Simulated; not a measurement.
# As4Se6S, r2SCAN: a self-consistent calculation at fixed positions

Program: an electronic-structure code (development build), plane waves with its own PAW datasets. The cell is a crystal's, with a point defect. It was generated, and needn't be a real material.

## Input

Lengths are in Å, energies in eV and positions fractional. Keys for the starting density, mixing and convergence are left out.

```yaml
crystal:
  lattice:
    - [-0.000158, 3.884313, -0.001421]
    - [6.965164, -1.94244, 0.001133]
    - [0.844831, 0.003499, -9.659442]
  atoms:
    - { symbol: As, position: [0.245356, 0.394963, 0.853376] }
    - { symbol: As, position: [0.826332, 0.573017, 0.159066] }
    - { symbol: As, position: [0.648773, 0.248385, 0.565842] }
    - { symbol: As, position: [0.386643, 0.76872, 0.445833] }
    - { symbol: Se, position: [0.973816, 0.052352, 0.71377] }
    - { symbol: Se, position: [0.93721, 0.939173, 0.284306] }
    - { symbol: Se, position: [0.788749, 0.529994, 0.672865] }
    - { symbol: Se, position: [0.261549, 0.412195, 0.353679] }
    - { symbol: Se, position: [0.366158, 0.758793, 0.977063] }
    - { symbol: Se, position: [0.616377, 0.278268, 0.012386] }
    - { symbol: S, position: [0.639732, 0.261854, 0.308034] }
kpoints:
  mp_grid: { grid: [5, 3, 2], shift: [0.0, 0.5, 0.0] }
magnetization:
  spin_polarized: false
scf:
  occupations: { method: fermi_dirac, width: 0.0582 }
  lower_state_search: "off"
hamiltonian:
  pseudopotentials: { kind: paw }
  xc: r2scan
total_charge: 1
basis:
  ecutwfc: 500
```

## Result

- Free energy: -53237.1818 eV per cell, -4839.7438 eV per atom (its zero depends on the PAW datasets)
- Energy extrapolated to zero smearing: -53237.1569 eV per cell
- Valence electrons: 161
- k-points at the start of the run: 16
- Spin: not polarised

Electrons near each atom are the smooth valence density's integral over a sphere (radii in Å: As 1.40, Se 1.40, S 1.32). The spheres may overlap, only waves up to 11 Å⁻¹ are summed, and the values aren't ionic charges.

| Atom | Electrons |
|---|---|
| As 1 | 13.76 |
| As 2 | 13.69 |
| As 3 | 13.95 |
| As 4 | 13.57 |
| Se 5 | 14.75 |
| Se 6 | 14.75 |
| Se 7 | 15.00 |
| Se 8 | 15.23 |
| Se 9 | 14.67 |
| Se 10 | 14.96 |
| S 11 | 5.53 |

Long-wave Fourier components of the smooth valence density, as its integral over the cell times exp(-iG·r), in electrons:

| h k l | d, Å | Re | Im |
|---|---|---|---|
| 0 0 1 | 9.659 | -4.77 | -2.38 |
| 0 1 0 | 6.939 | -22.7 | -11.4 |
| 0 1 1 | 5.883 | 6.93 | 2.28 |
| 0 1 -1 | 5.416 | -22.3 | 3.64 |
| 0 0 2 | 4.830 | -2.81 | 5.36 |
| 0 1 2 | 4.136 | -7.67 | 4.63 |
| 0 1 -2 | 3.811 | -2.00 | 1.77 |
| 1 -1 0 | 3.741 | 0.04 | -2.64 |
| 1 0 0 | 3.740 | -3.74 | 8.50 |
| 1 0 1 | 3.517 | -7.02 | -2.35 |
| 1 -1 -1 | 3.515 | -1.70 | -3.36 |
| 0 2 0 | 3.469 | -3.86 | 17.1 |
| 1 -1 1 | 3.462 | -6.26 | -6.93 |
| 1 0 -1 | 3.460 | -3.13 | -5.53 |

This state isn't known to be the ground state.
